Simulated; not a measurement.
# Br4Be2, revPBE0: a self-consistent calculation at fixed positions

Program: an electronic-structure code (development build), plane waves with its own PAW datasets. The cell is a known structure type with other elements put in, then strained and with its atoms displaced. It was generated, and needn't be a real material.

## Input

Lengths are in Å, energies in eV and positions fractional. Keys for the starting density, mixing and convergence are left out.

```yaml
crystal:
  lattice:
    - [-0.075693, 0.058072, 5.425358]
    - [5.409346, 0.042022, -0.076533]
    - [2.781508, 4.97428, -2.696467]
  atoms:
    - { symbol: Br, position: [0.119057, 0.149818, 0.213446] }
    - { symbol: Br, position: [0.874452, 0.901033, 0.786031] }
    - { symbol: Br, position: [0.374731, 0.347962, 0.777405] }
    - { symbol: Br, position: [0.685894, 0.671627, 0.281062] }
    - { symbol: Be, position: [0.272085, 0.989655, 0.998174] }
    - { symbol: Be, position: [0.809803, 0.977245, 0.018784] }
kpoints:
  mp_grid: { grid: [2, 2, 2], shift: [0, 0, 0] }
magnetization:
  spin_polarized: false
scf:
  occupations: { method: fermi_dirac, width: 0.0608 }
hamiltonian:
  pseudopotentials: { kind: paw }
  xc: revpbe0
basis:
  ecutwfc: 420
```

## Result

The hybrid ran on the mesh above. Its free energy and density were then corrected to a 4×4×4 mesh, by adding the change that a revPBE run showed between the two meshes.

- Free energy: -11345.4360 eV per cell, -1890.9060 eV per atom (its zero depends on the PAW datasets)
- Valence electrons: 32
- k-points at the start of the run: 8
- Spin: not polarised

Electrons near each atom are the smooth valence density's integral over a sphere (radii in Å: Br 1.40, Be 1.31). The spheres may overlap, only waves up to 11 Å⁻¹ are summed, and the values aren't ionic charges.

| Atom | Electrons |
|---|---|
| Br 1 | 6.22 |
| Br 2 | 6.34 |
| Br 3 | 6.22 |
| Br 4 | 6.22 |
| Be 5 | 2.21 |
| Be 6 | 2.79 |

Long-wave Fourier components of the smooth valence density, as its integral over the cell times exp(-iG·r), in electrons:

| h k l | d, Å | Re | Im |
|---|---|---|---|
| 0 0 1 | 4.981 | 4.57 | -0.13 |
| 1 0 0 | 4.807 | 1.94 | 1.13 |
| 0 1 1 | 4.785 | 5.34 | -1.22 |
| 0 1 0 | 4.721 | 3.89 | -0.68 |
| 1 0 -1 | 4.720 | 0.22 | 0.26 |
| 1 -1 -1 | 3.884 | 1.54 | 0.29 |
| 1 1 0 | 3.776 | -2.91 | 0.82 |
| 1 -1 0 | 3.069 | 12.1 | 0.25 |
| 1 -1 -2 | 3.057 | -10.9 | -2.32 |
| 1 1 1 | 3.048 | -10.4 | 3.04 |
| 1 1 -1 | 2.971 | 10.6 | -1.03 |
| 1 0 1 | 2.860 | 1.65 | -1.54 |
| 0 1 2 | 2.850 | -1.70 | -0.25 |
| 0 1 -1 | 2.810 | 0.62 | -1.05 |

This state isn't known to be the ground state.
